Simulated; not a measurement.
# SbPdMn, a composed functional: a self-consistent calculation at fixed positions

Program: an electronic-structure code (development build), plane waves with its own PAW datasets. The cell is a known structure type with other elements put in, then strained and with its atoms displaced. It was generated, and needn't be a real material.

## Input

Lengths are in Å, energies in eV and positions fractional. Keys for the starting density, mixing and convergence are left out.

```yaml
crystal:
  lattice:
    - [-0.036973, 3.055158, 3.128167]
    - [3.079417, -0.034211, 3.125405]
    - [3.0617, 3.034679, -0.016495]
  atoms:
    - { symbol: Sb, position: [0.994587, 0.997756, 0.019414] }
    - { symbol: Pd, position: [0.240034, 0.294788, 0.248246] }
    - { symbol: Mn, position: [0.519142, 0.489668, 0.500645] }
kpoints:
  mp_grid: { grid: [3, 3, 3], shift: [0, 0, 0] }
magnetization:
  spin_polarized: false
scf:
  occupations: { method: fermi_dirac }
hamiltonian:
  pseudopotentials: { kind: paw }
  xc: { preset: r2scan0, exx: 0.053 }
basis:
  ecutwfc: 500
```

## Result

The hybrid ran on the mesh above. Its free energy and density were then corrected to a 5×5×5 mesh, by adding the change that an r2SCAN run showed between the two meshes.

- Free energy: -17385.8296 eV per cell, -5795.2765 eV per atom (its zero depends on the PAW datasets)
- Valence electrons: 48
- k-points at the start of the run: 14
- Spin: not polarised

Electrons near each atom are the smooth valence density's integral over a sphere (radii in Å: Sb 1.40, Pd 1.40, Mn 1.40). The spheres may overlap, only waves up to 11 Å⁻¹ are summed, and the values aren't ionic charges.

| Atom | Electrons |
|---|---|
| Sb 1 | 13.16 |
| Pd 2 | 17.58 |
| Mn 3 | 14.18 |

Long-wave Fourier components of the smooth valence density, as its integral over the cell times exp(-iG·r), in electrons:

| h k l | d, Å | Re | Im |
|---|---|---|---|
| 1 0 0 | 3.597 | -0.41 | -11.4 |
| 0 1 0 | 3.593 | -4.99 | -13.3 |
| 0 0 1 | 3.565 | -1.26 | -14.3 |
| 1 1 1 | 3.540 | 1.36 | 12.7 |
| 1 1 0 | 3.135 | 8.01 | 2.45 |
| 0 1 1 | 3.089 | 8.06 | 2.86 |
| 1 0 1 | 3.062 | 7.57 | -2.97 |
| 1 0 -1 | 2.207 | 23.1 | 0.49 |
| 0 1 -1 | 2.195 | 22.7 | -0.99 |
| 1 -1 0 | 2.194 | 22.5 | 1.45 |
| 1 2 1 | 2.193 | 22.1 | -4.30 |
| 2 1 1 | 2.185 | 22.8 | -2.92 |
| 1 1 2 | 2.155 | 22.3 | -3.35 |
| 2 1 0 | 1.888 | -0.43 | 8.23 |

This state isn't known to be the ground state.
